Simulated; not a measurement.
# O, r2SCAN: a self-consistent calculation at fixed positions

Program: an electronic-structure code (development build), plane waves with its own PAW datasets. The system is an isolated atom, molecule or cluster in a periodic box.

## Input

Lengths are in Å, energies in eV and positions fractional. Keys for the starting density, mixing and convergence are left out.

```yaml
crystal:
  lattice:
    - [8.942759, 0.0, 0.0]
    - [0.0, 9.929068, 0.0]
    - [0.0, 0.0, 10.91475]
  atoms:
    - { symbol: O, position: [0.001518, 0.620181, 0.912653] }
kpoints:
  mp_grid: { grid: [1, 1, 1], shift: [0.0, 0.0, 0.0] }
magnetization:
  spin_polarized: false
scf:
  occupations: { method: fermi_dirac, width: 0.1492 }
  lower_state_search: "off"
hamiltonian:
  pseudopotentials: { kind: paw }
  xc: r2scan
basis:
  ecutwfc: 500
```

## Result

- Free energy: -560.8321 eV per cell, -560.8321 eV per atom (its zero depends on the PAW datasets)
- Energy extrapolated to zero smearing: -560.5472 eV per cell
- Valence electrons: 6
- k-points at the start of the run: 1
- Spin: not polarised

Electrons near each atom are the smooth valence density's integral over a sphere (radii in Å: O 0.95). The spheres may overlap, only waves up to 11 Å⁻¹ are summed, and the values aren't ionic charges.

| Atom | Electrons |
|---|---|
| O 1 | 5.02 |

Long-wave Fourier components of the smooth valence density, as its integral over the cell times exp(-iG·r), in electrons:

| h k l | d, Å | Re | Im |
|---|---|---|---|
| 0 0 1 | 10.915 | 4.97 | 3.04 |
| 0 1 0 | 9.929 | -4.22 | 3.97 |
| 1 0 0 | 8.943 | 5.74 | -0.05 |
| 0 1 1 | 7.345 | -5.50 | 1.15 |
| 0 1 -1 | 7.345 | -1.48 | 5.42 |
| 1 0 1 | 6.917 | 4.79 | 2.87 |
| 1 0 -1 | 6.917 | 4.73 | -2.96 |
| 1 1 0 | 6.645 | -4.00 | 3.84 |
| 1 -1 0 | 6.645 | -4.07 | -3.76 |
| 1 1 1 | 5.676 | -5.27 | 1.15 |
| 1 1 -1 | 5.676 | -1.37 | 5.21 |
| 1 -1 1 | 5.676 | -1.47 | -5.19 |
| 1 -1 -1 | 5.676 | -5.29 | -1.05 |
| 0 0 2 | 5.457 | 2.43 | 4.76 |

This state isn't known to be the ground state.
